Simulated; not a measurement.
# Li4Zn2Sn2Se8, revPBE: a self-consistent calculation at fixed positions

Program: an electronic-structure code (development build), plane waves with its own PAW datasets. The cell is a slab in vacuum. It was generated, and needn't be a real material.

## Input

Lengths are in Å, energies in eV and positions fractional. Keys for the starting density, mixing and convergence are left out.

```yaml
crystal:
  lattice:
    - [6.69012, 0.0, 0.0]
    - [-0.081718, 10.91192, 0.0]
    - [0.0, 0.0, 22.06242773]
  atoms:
    - { symbol: Li, position: [0.384453, 0.263123, 0.43932082] }
    - { symbol: Li, position: [0.867245, 0.834476, 0.38527038] }
    - { symbol: Li, position: [0.357104, 0.918777, 0.48249787] }
    - { symbol: Li, position: [0.870341, 0.465369, 0.44700703] }
    - { symbol: Zn, position: [0.356552, 0.199596, 0.61042803] }
    - { symbol: Zn, position: [0.846588, 0.795245, 0.58502451] }
    - { symbol: Sn, position: [0.907382, 0.109998, 0.5063825] }
    - { symbol: Sn, position: [0.374393, 0.581033, 0.54711111] }
    - { symbol: Se, position: [0.491345, 0.114121, 0.51960005] }
    - { symbol: Se, position: [0.99922, 0.563347, 0.55402308] }
    - { symbol: Se, position: [0.490671, 0.472925, 0.44739748] }
    - { symbol: Se, position: [0.987603, 0.90144, 0.49952895] }
    - { symbol: Se, position: [0.46152, 0.839009, 0.39528745] }
    - { symbol: Se, position: [0.015324, 0.237225, 0.43117465] }
    - { symbol: Se, position: [0.997641, 0.196142, 0.61472962] }
    - { symbol: Se, position: [0.498241, 0.769829, 0.5721693] }
kpoints:
  mp_grid: { grid: [3, 2, 1], shift: [0.0, 0.0, 0.0] }
magnetization:
  spin_polarized: false
scf:
  occupations: { method: gaussian, width: 0.1056 }
  lower_state_search: "off"
hamiltonian:
  pseudopotentials: { kind: paw }
  xc: revpbe
efield:
  axis: 3
  dipole_correction: true
basis:
  ecutwfc: 420
```

## Result

- Free energy: -63319.4722 eV per cell, -3957.4670 eV per atom (its zero depends on the PAW datasets)
- Energy extrapolated to zero smearing: -63319.4480 eV per cell
- Valence electrons: 192
- k-points at the start of the run: 4
- Spin: not polarised

Electrons near each atom are the smooth valence density's integral over a sphere (radii in Å: Li 1.40, Zn 1.40, Sn 1.40, Se 1.40). The spheres may overlap, only waves up to 11 Å⁻¹ are summed, and the values aren't ionic charges.

| Atom | Electrons |
|---|---|
| Li 1 | 2.76 |
| Li 2 | 2.29 |
| Li 3 | 3.07 |
| Li 4 | 2.49 |
| Zn 5 | 11.04 |
| Zn 6 | 11.06 |
| Sn 7 | 12.45 |
| Sn 8 | 12.33 |
| Se 9 | 15.02 |
| Se 10 | 14.93 |
| Se 11 | 14.97 |
| Se 12 | 15.20 |
| Se 13 | 14.87 |
| Se 14 | 15.19 |
| Se 15 | 14.95 |
| Se 16 | 15.19 |

Long-wave Fourier components of the smooth valence density, as the integral over the cell of the density times exp(-iG·r), in electrons:

| h k l | d, Å | Re | Im |
|---|---|---|---|
| 0 0 1 | 22.062 | -172 | 17.0 |
| 0 0 2 | 11.031 | 120 | -27.5 |
| 0 1 0 | 10.912 | 17.7 | -0.86 |
| 0 1 1 | 9.781 | -11.5 | 0.83 |
| 0 1 -1 | 9.781 | -18.1 | -1.08 |
| 0 1 2 | 7.758 | 8.98 | 0.57 |
| 0 1 -2 | 7.758 | 7.47 | 3.46 |
| 0 0 3 | 7.354 | -55.9 | 28.5 |
| 1 0 0 | 6.690 | 1.02 | -7.05 |
| 1 0 1 | 6.402 | -0.32 | 15.4 |
| 1 0 -1 | 6.402 | -2.28 | -4.65 |
| 0 1 3 | 6.098 | -16.8 | -1.08 |
| 0 1 -3 | 6.098 | 11.2 | -3.77 |
| 1 -1 0 | 5.723 | 19.8 | 33.4 |

This state isn't known to be the ground state.
